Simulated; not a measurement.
# PrO2, r2SCAN: a self-consistent calculation at fixed positions

Program: an electronic-structure code (development build), plane waves with its own PAW datasets. The cell is a known structure type with other elements put in, at an estimated volume. It was generated, and needn't be a real material.

## Input

Lengths are in Å, energies in eV and positions fractional. Keys for the starting density, mixing and convergence are left out.

```yaml
crystal:
  lattice:
    - [0.0, 2.66329477, 2.66329477]
    - [2.66329477, 0.0, 2.66329477]
    - [2.66329477, 2.66329477, 0.0]
  atoms:
    - { symbol: Pr, position: [0.0, 0.0, 0.0], spin: 1.0 }
    - { symbol: O, position: [0.25, 0.25, 0.25] }
    - { symbol: O, position: [0.75, 0.75, 0.75] }
kpoints:
  mp_grid: { grid: [6, 6, 6], shift: [0.0, 0.0, 0.0] }
magnetization:
  spin_polarized: true
scf:
  occupations: { method: fermi_dirac, width: 0.0207 }
hamiltonian:
  pseudopotentials: { kind: paw }
  xc: r2scan
basis:
  ecutwfc: 500
```

## Result

- Free energy: -8090.7128 eV per cell, -2696.9043 eV per atom (its zero depends on the PAW datasets)
- Energy extrapolated to zero smearing: -8090.7120 eV per cell
- Valence electrons: 25
- k-points at the start of the run: 112 (the crystal's symmetry wasn't imposed)
- Spin: collinear
- Total spin moment of the cell: about 1.0 μB

Electrons near each atom are the smooth valence density's integral over a sphere (radii in Å: Pr 1.40, O 0.95). The spheres may overlap, only waves up to 11 Å⁻¹ are summed, and the values aren't ionic charges. The spin moments are the program's own, from other spheres that don't overlap.

| Atom | Electrons | Spin moment, μB |
|---|---|---|
| Pr 1 | 10.58 | 1.12 |
| O 2 | 5.75 | -0.10 |
| O 3 | 5.75 | -0.10 |

Long-wave Fourier components of the smooth valence density, as its integral over the cell times exp(-iG·r), in electrons:

| h k l | d, Å | Re | Im |
|---|---|---|---|
| 0 0 1 | 3.075 | 5.75 | 0.00 |
| 0 1 0 | 3.075 | 5.75 | 0.00 |
| 1 0 0 | 3.075 | 5.75 | 0.00 |
| 1 1 1 | 3.075 | 5.75 | 0.00 |
| 0 1 1 | 2.663 | -3.81 | 0.00 |
| 1 0 1 | 2.663 | -3.80 | 0.00 |
| 1 1 0 | 2.663 | -3.80 | 0.00 |
| 0 1 -1 | 1.883 | 7.40 | 0.00 |
| 1 0 -1 | 1.883 | 7.43 | 0.00 |
| 1 1 2 | 1.883 | 7.43 | 0.00 |
| 1 2 1 | 1.883 | 7.43 | 0.00 |
| 1 -1 0 | 1.883 | 7.43 | 0.00 |
| 2 1 1 | 1.883 | 7.46 | 0.00 |
| 0 1 2 | 1.606 | 0.81 | 0.00 |

This state isn't known to be the ground state. An open f shell has many self-consistent states, and a run often ends in a higher one.
